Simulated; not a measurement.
# Cl2As5S4Re, PBE: a self-consistent calculation at fixed positions

Program: an electronic-structure code (development build), plane waves with its own PAW datasets. The cell is disordered. It was generated, and needn't be a real material.

## Input

Lengths are in Å, energies in eV and positions fractional. Keys for the starting density, mixing and convergence are left out.

```yaml
crystal:
  lattice:
    - [5.839911, 0.814355, -0.591522]
    - [0.198844, 7.625771, 0.121881]
    - [1.08713, 0.23278, 6.436632]
  atoms:
    - { symbol: Cl, position: [0.548712, 0.992652, 0.277272] }
    - { symbol: Cl, position: [0.085173, 0.114871, 0.682355] }
    - { symbol: As, position: [0.947894, 0.127556, 0.100073] }
    - { symbol: As, position: [0.572575, 0.897309, 0.701939] }
    - { symbol: As, position: [0.144603, 0.848292, 0.388872] }
    - { symbol: As, position: [0.692204, 0.270575, 0.472265] }
    - { symbol: S, position: [0.076381, 0.774532, 0.879445] }
    - { symbol: S, position: [0.406317, 0.579453, 0.620066] }
    - { symbol: As, position: [0.896077, 0.573659, 0.587862] }
    - { symbol: S, position: [0.672457, 0.685801, 0.07376] }
    - { symbol: S, position: [0.223177, 0.326692, 0.361367] }
    - { symbol: Re, position: [0.440468, 0.262866, 0.924108] }
kpoints:
  mp_grid: { grid: [3, 3, 3], shift: [0.5, 0.5, 0.0] }
magnetization:
  spin_polarized: false
scf:
  occupations: { method: fermi_dirac }
  lower_state_search: "off"
hamiltonian:
  pseudopotentials: { kind: paw }
  xc: pbe
basis:
  ecutwfc: 420
```

## Result

- Free energy: -40902.7900 eV per cell, -3408.5658 eV per atom (its zero depends on the PAW datasets)
- Energy extrapolated to zero smearing: -40902.5782 eV per cell
- Valence electrons: 128
- k-points at the start of the run: 14
- Spin: not polarised

Electrons near each atom are the smooth valence density's integral over a sphere (radii in Å: Cl 1.28, As 1.40, S 1.32, Re 1.40). The spheres may overlap, only waves up to 11 Å⁻¹ are summed, and the values aren't ionic charges.

| Atom | Electrons |
|---|---|
| Cl 1 | 6.11 |
| Cl 2 | 6.10 |
| As 3 | 13.51 |
| As 4 | 13.47 |
| As 5 | 13.48 |
| As 6 | 13.55 |
| S 7 | 4.90 |
| S 8 | 4.99 |
| As 9 | 13.52 |
| S 10 | 4.87 |
| S 11 | 4.97 |
| Re 12 | 12.89 |

Long-wave Fourier components of the smooth valence density, as its integral over the cell times exp(-iG·r), in electrons:

| h k l | d, Å | Re | Im |
|---|---|---|---|
| 0 1 0 | 7.522 | 16.0 | -7.22 |
| 0 0 1 | 6.509 | -18.8 | 7.23 |
| 1 0 0 | 5.837 | 1.19 | 8.83 |
| 0 1 1 | 5.035 | 1.56 | -18.8 |
| 1 1 0 | 5.011 | 4.35 | 2.35 |
| 0 1 -1 | 4.816 | 16.9 | -3.37 |
| 1 0 1 | 4.487 | -8.17 | -16.9 |
| 1 -1 0 | 4.294 | -6.82 | -11.0 |
| 1 0 -1 | 4.217 | -0.36 | 6.31 |
| 1 1 1 | 4.142 | -3.10 | -15.8 |
| 1 1 -1 | 3.819 | -0.79 | 23.9 |
| 0 2 0 | 3.761 | -15.7 | 0.00 |
| 1 -1 1 | 3.618 | 24.0 | 13.3 |
| 1 -1 -1 | 3.551 | 22.7 | 13.0 |

This state isn't known to be the ground state.
